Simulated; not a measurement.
# TaSe2PbSnPtH, PBE: a self-consistent calculation at fixed positions

Program: an electronic-structure code (development build), plane waves with its own PAW datasets. The cell is a stack of two films. It was generated, and needn't be a real material.

## Input

Lengths are in Å, energies in eV and positions fractional. Keys for the starting density, mixing and convergence are left out.

```yaml
crystal:
  lattice:
    - [3.781228, 0.004851, 0.00548]
    - [-1.886413, 3.303092, -0.007902]
    - [0.017875, -0.019445, 12.338214]
  atoms:
    - { symbol: Ta, position: [0.786896, 0.435358, 0.206893] }
    - { symbol: Se, position: [0.451089, 0.711106, 0.088396] }
    - { symbol: Se, position: [0.433318, 0.74779, 0.325854] }
    - { symbol: Pb, position: [0.425221, 0.740788, 0.503207] }
    - { symbol: Sn, position: [0.166692, 0.873929, 0.714872] }
    - { symbol: Pt, position: [0.865905, 0.219706, 0.886938] }
    - { symbol: H, position: [0.456054, 0.49677, 0.810808] }
kpoints:
  mp_grid: { grid: [6, 5, 2], shift: [0.5, 0.0, 0.5] }
magnetization:
  spin_polarized: false
scf:
  occupations: { method: fermi_dirac }
  lower_state_search: "off"
hamiltonian:
  pseudopotentials: { kind: paw }
  xc: pbe
basis:
  ecutwfc: 420
```

## Result

- Free energy: -51336.7049 eV per cell, -7333.8150 eV per atom (its zero depends on the PAW datasets)
- Energy extrapolated to zero smearing: -51336.6565 eV per cell
- Valence electrons: 92
- k-points at the start of the run: 30
- Spin: not polarised

Electrons near each atom are the smooth valence density's integral over a sphere (radii in Å: Ta 1.40, Se 1.40, Pb 1.40, Sn 1.40, Pt 1.40, H 0.66). The spheres may overlap, only waves up to 11 Å⁻¹ are summed, and the values aren't ionic charges.

| Atom | Electrons |
|---|---|
| Ta 1 | 11.17 |
| Se 2 | 15.16 |
| Se 3 | 15.63 |
| Pb 4 | 12.31 |
| Sn 5 | 12.08 |
| Pt 6 | 16.64 |
| H 7 | 0.51 |

Long-wave Fourier components of the smooth valence density, as its integral over the cell times exp(-iG·r), in electrons:

| h k l | d, Å | Re | Im |
|---|---|---|---|
| 0 0 1 | 12.338 | 6.69 | -8.29 |
| 0 0 2 | 6.169 | -8.51 | 3.96 |
| 0 0 3 | 4.113 | -6.39 | -0.99 |
| 0 1 0 | 3.305 | -2.37 | 22.7 |
| 1 0 0 | 3.286 | -15.5 | -3.80 |
| 1 -1 0 | 3.279 | -21.5 | 24.7 |
| 0 1 -1 | 3.195 | -17.9 | -28.8 |
| 0 1 1 | 3.190 | 11.0 | 0.07 |
| 1 0 1 | 3.176 | 10.2 | 34.2 |
| 1 0 -1 | 3.175 | 5.20 | -9.11 |
| 1 -1 1 | 3.172 | 10.5 | 6.84 |
| 1 -1 -1 | 3.166 | -12.5 | 2.72 |
| 0 0 4 | 3.084 | -5.01 | -5.07 |
| 0 1 -2 | 2.917 | -13.1 | -3.17 |

This state isn't known to be the ground state.
